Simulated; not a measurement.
# Sn2Lu2Ag2Fe2As2Mn2, r2SCAN: a self-consistent calculation at fixed positions

Program: an electronic-structure code (development build), plane waves with its own PAW datasets. The cell is a stack of two films. It was generated, and needn't be a real material.

## Input

Lengths are in Å, energies in eV and positions fractional. Keys for the starting density, mixing and convergence are left out.

```yaml
crystal:
  lattice:
    - [6.49965, 0.000923, -0.02912]
    - [-0.000584, -4.212139, -0.015964]
    - [-0.037776, 0.032694, 8.506759]
  atoms:
    - { symbol: Sn, position: [0.480483, 0.334501, 0.476467] }
    - { symbol: Sn, position: [0.990801, 0.263832, 0.102782] }
    - { symbol: Lu, position: [0.223567, 0.829344, 0.26796] }
    - { symbol: Lu, position: [0.738424, 0.835335, 0.281777] }
    - { symbol: Ag, position: [0.896531, 0.270188, 0.454035] }
    - { symbol: Ag, position: [0.409545, 0.304566, 0.089156] }
    - { symbol: Fe, position: [0.073253, 6.9e-05, 0.854686] }
    - { symbol: Fe, position: [0.109592, 0.479906, 0.67737] }
    - { symbol: As, position: [0.843214, 0.46886, 0.869619] }
    - { symbol: As, position: [0.342937, 0.026793, 0.673494] }
    - { symbol: Mn, position: [0.417304, 0.528227, 0.855215] }
    - { symbol: Mn, position: [0.757193, 0.99464, 0.670622] }
kpoints:
  mp_grid: { grid: [3, 4, 2], shift: [0.0, 0.0, 0.5] }
magnetization:
  spin_polarized: false
scf:
  occupations: { method: fermi_dirac }
  lower_state_search: "off"
hamiltonian:
  pseudopotentials: { kind: paw }
  xc: r2scan
basis:
  ecutwfc: 500
```

## Result

- Free energy: -83270.9973 eV per cell, -6939.2498 eV per atom (its zero depends on the PAW datasets)
- Energy extrapolated to zero smearing: -83270.7186 eV per cell
- Valence electrons: 208
- k-points at the start of the run: 12
- Spin: not polarised

Electrons near each atom are the smooth valence density's integral over a sphere (radii in Å: Sn 1.40, Lu 1.40, Ag 1.40, Fe 1.40, As 1.40, Mn 1.40). The spheres may overlap, only waves up to 11 Å⁻¹ are summed, and the values aren't ionic charges.

| Atom | Electrons |
|---|---|
| Sn 1 | 12.52 |
| Sn 2 | 12.71 |
| Lu 3 | 22.94 |
| Lu 4 | 22.97 |
| Ag 5 | 18.43 |
| Ag 6 | 18.33 |
| Fe 7 | 15.85 |
| Fe 8 | 15.77 |
| As 9 | 14.32 |
| As 10 | 14.46 |
| Mn 11 | 14.47 |
| Mn 12 | 14.33 |

Long-wave Fourier components of the smooth valence density, as its integral over the cell times exp(-iG·r), in electrons:

| h k l | d, Å | Re | Im |
|---|---|---|---|
| 0 0 1 | 8.506 | -4.11 | 1.61 |
| 1 0 0 | 6.500 | 14.8 | -8.47 |
| 1 0 -1 | 5.187 | -6.91 | -21.6 |
| 1 0 1 | 5.142 | 6.36 | -8.00 |
| 0 0 2 | 4.253 | -35.0 | 6.10 |
| 0 1 0 | 4.212 | 7.16 | -17.2 |
| 0 1 -1 | 3.786 | -30.8 | 11.5 |
| 0 1 1 | 3.763 | 4.16 | -14.0 |
| 1 0 -2 | 3.574 | 9.12 | 0.39 |
| 1 0 2 | 3.544 | -23.8 | 19.4 |
| 1 -1 0 | 3.535 | 6.16 | 6.69 |
| 1 1 0 | 3.534 | 8.06 | 1.07 |
| 1 1 -1 | 3.277 | 4.96 | -2.40 |
| 1 -1 1 | 3.266 | 19.1 | -15.9 |

This state isn't known to be the ground state.
